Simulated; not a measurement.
# Sc12Sb4Fe2, PBE: a self-consistent calculation at fixed positions

Program: an electronic-structure code (development build), plane waves with its own PAW datasets. The cell is a slab in vacuum. It was generated, and needn't be a real material.

## Input

Lengths are in Å, energies in eV and positions fractional. Keys for the starting density, mixing and convergence are left out.

```yaml
crystal:
  lattice:
    - [7.332698, 0.0, 0.0]
    - [3.604261, -7.410104, 0.0]
    - [0.0, 0.0, 17.828551]
  atoms:
    - { symbol: Sc, position: [0.11881, 0.265057, 0.171492] }
    - { symbol: Sc, position: [0.994784, 0.504717, 0.364037] }
    - { symbol: Sc, position: [0.706171, 0.411939, 0.136417] }
    - { symbol: Sc, position: [0.557899, 0.70612, 0.315216] }
    - { symbol: Sc, position: [0.979448, 0.794447, 0.030361] }
    - { symbol: Sc, position: [0.872729, 0.071232, 0.207812] }
    - { symbol: Sb, position: [0.262146, 0.49961, 0.099455] }
    - { symbol: Sb, position: [0.110883, 0.776985, 0.288596] }
    - { symbol: Sb, position: [0.638332, 0.735787, 0.062441] }
    - { symbol: Sb, position: [0.515883, 0.012258, 0.235069] }
    - { symbol: Sc, position: [0.553064, 0.142336, 0.071408] }
    - { symbol: Sc, position: [0.438814, 0.362471, 0.25196] }
    - { symbol: Sc, position: [0.299713, 0.826669, 0.146985] }
    - { symbol: Sc, position: [0.189258, 0.076172, 0.334217] }
    - { symbol: Sc, position: [0.996529, 0.438851, 0.018114] }
    - { symbol: Sc, position: [0.842337, 0.690894, 0.193289] }
    - { symbol: Fe, position: [0.979483, 0.082594, 0.085252] }
    - { symbol: Fe, position: [0.825382, 0.341816, 0.258691] }
kpoints:
  mp_grid: { grid: [3, 3, 1], shift: [0.5, 0.5, 0.0] }
magnetization:
  spin_polarized: false
scf:
  occupations: { method: fermi_dirac }
  lower_state_search: "off"
hamiltonian:
  pseudopotentials: { kind: paw }
  xc: pbe
basis:
  ecutwfc: 420
```

## Result

- Free energy: -60526.1730 eV per cell, -3362.5652 eV per atom (its zero depends on the PAW datasets)
- Energy extrapolated to zero smearing: -60525.7650 eV per cell
- Valence electrons: 224
- k-points at the start of the run: 5
- Spin: not polarised

Electrons near each atom are the smooth valence density's integral over a sphere (radii in Å: Sc 1.40, Sb 1.40, Fe 1.40). The spheres may overlap, only waves up to 11 Å⁻¹ are summed, and the values aren't ionic charges.

| Atom | Electrons |
|---|---|
| Sc 1 | 9.81 |
| Sc 2 | 9.39 |
| Sc 3 | 9.93 |
| Sc 4 | 9.51 |
| Sc 5 | 9.68 |
| Sc 6 | 10.10 |
| Sb 7 | 13.46 |
| Sb 8 | 13.32 |
| Sb 9 | 13.42 |
| Sb 10 | 13.45 |
| Sc 11 | 9.44 |
| Sc 12 | 9.56 |
| Sc 13 | 9.64 |
| Sc 14 | 9.50 |
| Sc 15 | 9.64 |
| Sc 16 | 9.68 |
| Fe 17 | 15.72 |
| Fe 18 | 15.90 |

Long-wave Fourier components of the smooth valence density, as its integral over the cell times exp(-iG·r), in electrons:

| h k l | d, Å | Re | Im |
|---|---|---|---|
| 0 0 1 | 17.829 | 75.5 | -160 |
| 0 0 2 | 8.914 | -44.1 | -59.0 |
| 0 1 0 | 7.410 | -3.80 | 0.08 |
| 0 1 1 | 6.843 | -4.42 | -0.95 |
| 0 1 -1 | 6.843 | 5.68 | 0.80 |
| 1 0 0 | 6.594 | 27.6 | 9.56 |
| 1 1 0 | 6.550 | -2.36 | -13.8 |
| 1 0 1 | 6.185 | 15.0 | -2.00 |
| 1 0 -1 | 6.185 | 4.18 | 23.5 |
| 1 1 1 | 6.148 | -13.2 | 3.03 |
| 1 1 -1 | 6.148 | 15.6 | 12.6 |
| 0 0 3 | 5.943 | 12.0 | -8.93 |
| 0 1 2 | 5.698 | -15.8 | 5.95 |
| 0 1 -2 | 5.698 | 2.25 | 16.8 |

This state isn't known to be the ground state.
